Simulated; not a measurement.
# C2H4Cl2F2, PBE: a self-consistent calculation at fixed positions

Program: an electronic-structure code (development build), plane waves with its own PAW datasets. The cell matches entry 2013049 of the Crystallography Open Database, at 1.001 times its volume per atom.

## Input

Lengths are in Å, energies in eV and positions fractional. Keys for the starting density, mixing and convergence are left out.

```yaml
crystal:
  lattice:
    - [6.769791, 0.0, 0.0]
    - [0.0, 4.149043, 0.0]
    - [-1.569028, 0.0, 4.770834]
  atoms:
    - { symbol: C, position: [0.1916, 0.8602, 0.3506] }
    - { symbol: C, position: [0.8084, 0.3602, 0.6494] }
    - { symbol: H, position: [0.15, 0.6089, 0.292] }
    - { symbol: H, position: [0.85, 0.1089, 0.708] }
    - { symbol: H, position: [0.265, 0.894, 0.572] }
    - { symbol: H, position: [0.735, 0.394, 0.428] }
    - { symbol: Cl, position: [0.3661, 0.9939, 0.1699] }
    - { symbol: Cl, position: [0.6339, 0.4939, 0.8301] }
    - { symbol: F, position: [0.014, 0.0425, 0.2628] }
    - { symbol: F, position: [0.986, 0.5425, 0.7372] }
kpoints:
  mp_grid: { grid: [3, 4, 4], shift: [0.5, 0.0, 0.0] }
magnetization:
  spin_polarized: false
scf:
  occupations: { method: fermi_dirac }
  lower_state_search: "off"
hamiltonian:
  pseudopotentials: { kind: paw }
  xc: pbe
basis:
  ecutwfc: 420
```

## Result

- Free energy: -4341.5892 eV per cell, -434.1589 eV per atom (its zero depends on the PAW datasets)
- Energy extrapolated to zero smearing: -4341.5892 eV per cell
- Valence electrons: 40
- k-points at the start of the run: 21
- Spin: not polarised

Electrons near each atom are the smooth valence density's integral over a sphere (radii in Å: C 1.06, H 0.66, Cl 1.28, F 0.96). The spheres may overlap, only waves up to 11 Å⁻¹ are summed, and the values aren't ionic charges.

| Atom | Electrons |
|---|---|
| C 1 | 4.74 |
| C 2 | 4.74 |
| H 3 | 0.87 |
| H 4 | 0.87 |
| H 5 | 0.90 |
| H 6 | 0.90 |
| Cl 7 | 6.34 |
| Cl 8 | 6.34 |
| F 9 | 6.82 |
| F 10 | 6.82 |

Long-wave Fourier components of the smooth valence density, as its integral over the cell times exp(-iG·r), in electrons:

| h k l | d, Å | Re | Im |
|---|---|---|---|
| 1 0 0 | 6.431 | 8.51 | 0.00 |
| 0 0 1 | 4.771 | -1.45 | 0.00 |
| 1 0 -1 | 4.576 | 7.26 | 0.00 |
| 1 1 0 | 3.486 | 5.26 | -10.3 |
| 1 -1 0 | 3.486 | -5.26 | -10.3 |
| 1 0 1 | 3.362 | -14.9 | 0.00 |
| 2 0 0 | 3.216 | 4.79 | 0.00 |
| 2 0 -1 | 3.163 | 1.07 | 0.00 |
| 0 1 1 | 3.131 | 0.70 | -17.9 |
| 0 1 -1 | 3.131 | -0.70 | 17.9 |
| 1 1 -1 | 3.074 | -1.26 | 6.31 |
| 1 -1 -1 | 3.074 | 1.26 | 6.31 |
| 1 1 1 | 2.612 | -3.87 | -6.42 |
| 1 -1 1 | 2.612 | 3.87 | -6.42 |

This state isn't known to be the ground state.
